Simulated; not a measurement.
# PrB6PRh2, r2SCAN: a self-consistent calculation at fixed positions

Program: an electronic-structure code (development build), plane waves with its own PAW datasets. The cell is a stack of two films. It was generated, and needn't be a real material.

## Input

Lengths are in Å, energies in eV and positions fractional. Keys for the starting density, mixing and convergence are left out.

```yaml
crystal:
  lattice:
    - [5.806865, 0.011177, 0.010807]
    - [-0.007903, -4.126292, 0.007133]
    - [0.010559, -0.009856, 5.686724]
  atoms:
    - { symbol: Pr, position: [0.672928, 0.208544, 0.278886] }
    - { symbol: B, position: [0.321891, 0.715138, 0.110442] }
    - { symbol: B, position: [0.033782, 0.699177, 0.427835] }
    - { symbol: B, position: [0.172234, 0.412087, 0.280524] }
    - { symbol: B, position: [0.180344, 0.005037, 0.279251] }
    - { symbol: B, position: [0.026589, 0.718696, 0.115921] }
    - { symbol: B, position: [0.32336, 0.700145, 0.447004] }
    - { symbol: P, position: [0.160841, 0.055174, 0.769828] }
    - { symbol: Rh, position: [0.408096, 0.536503, 0.781627] }
    - { symbol: Rh, position: [0.914545, 0.538426, 0.774769] }
kpoints:
  mp_grid: { grid: [3, 4, 3], shift: [0.5, 0.0, 0.0] }
magnetization:
  spin_polarized: false
scf:
  occupations: { method: methfessel_paxton, width: 0.1612 }
hamiltonian:
  pseudopotentials: { kind: paw }
  xc: r2scan
basis:
  ecutwfc: 500
```

## Result

- Free energy: -21475.3571 eV per cell, -2147.5357 eV per atom (its zero depends on the PAW datasets)
- Energy extrapolated to zero smearing: -21475.3498 eV per cell
- Valence electrons: 70
- k-points at the start of the run: 19
- Spin: not polarised

Electrons near each atom are the smooth valence density's integral over a sphere (radii in Å: Pr 1.40, B 1.15, P 1.39, Rh 1.40). The spheres may overlap, only waves up to 11 Å⁻¹ are summed, and the values aren't ionic charges.

| Atom | Electrons |
|---|---|
| Pr 1 | 10.25 |
| B 2 | 3.34 |
| B 3 | 3.50 |
| B 4 | 3.57 |
| B 5 | 3.58 |
| B 6 | 3.35 |
| B 7 | 3.36 |
| P 8 | 4.45 |
| Rh 9 | 16.41 |
| Rh 10 | 16.29 |

Long-wave Fourier components of the smooth valence density, as its integral over the cell times exp(-iG·r), in electrons:

| h k l | d, Å | Re | Im |
|---|---|---|---|
| 1 0 0 | 5.807 | 2.50 | -4.54 |
| 0 0 1 | 5.687 | 2.20 | 13.4 |
| 0 1 0 | 4.126 | -22.8 | 4.13 |
| 1 0 1 | 4.071 | 3.77 | 1.51 |
| 1 0 -1 | 4.055 | -3.85 | -3.08 |
| 1 -1 0 | 3.370 | -7.78 | -3.03 |
| 1 1 0 | 3.357 | 7.04 | 4.77 |
| 0 1 1 | 3.345 | -12.0 | -19.6 |
| 0 1 -1 | 3.334 | 4.73 | 23.0 |
| 2 0 0 | 2.903 | 4.74 | 11.9 |
| 1 -1 -1 | 2.900 | 2.36 | -6.57 |
| 1 -1 1 | 2.898 | 0.78 | 7.14 |
| 1 1 1 | 2.897 | 4.82 | -5.04 |
| 1 1 -1 | 2.885 | -5.39 | 3.52 |

This state isn't known to be the ground state.
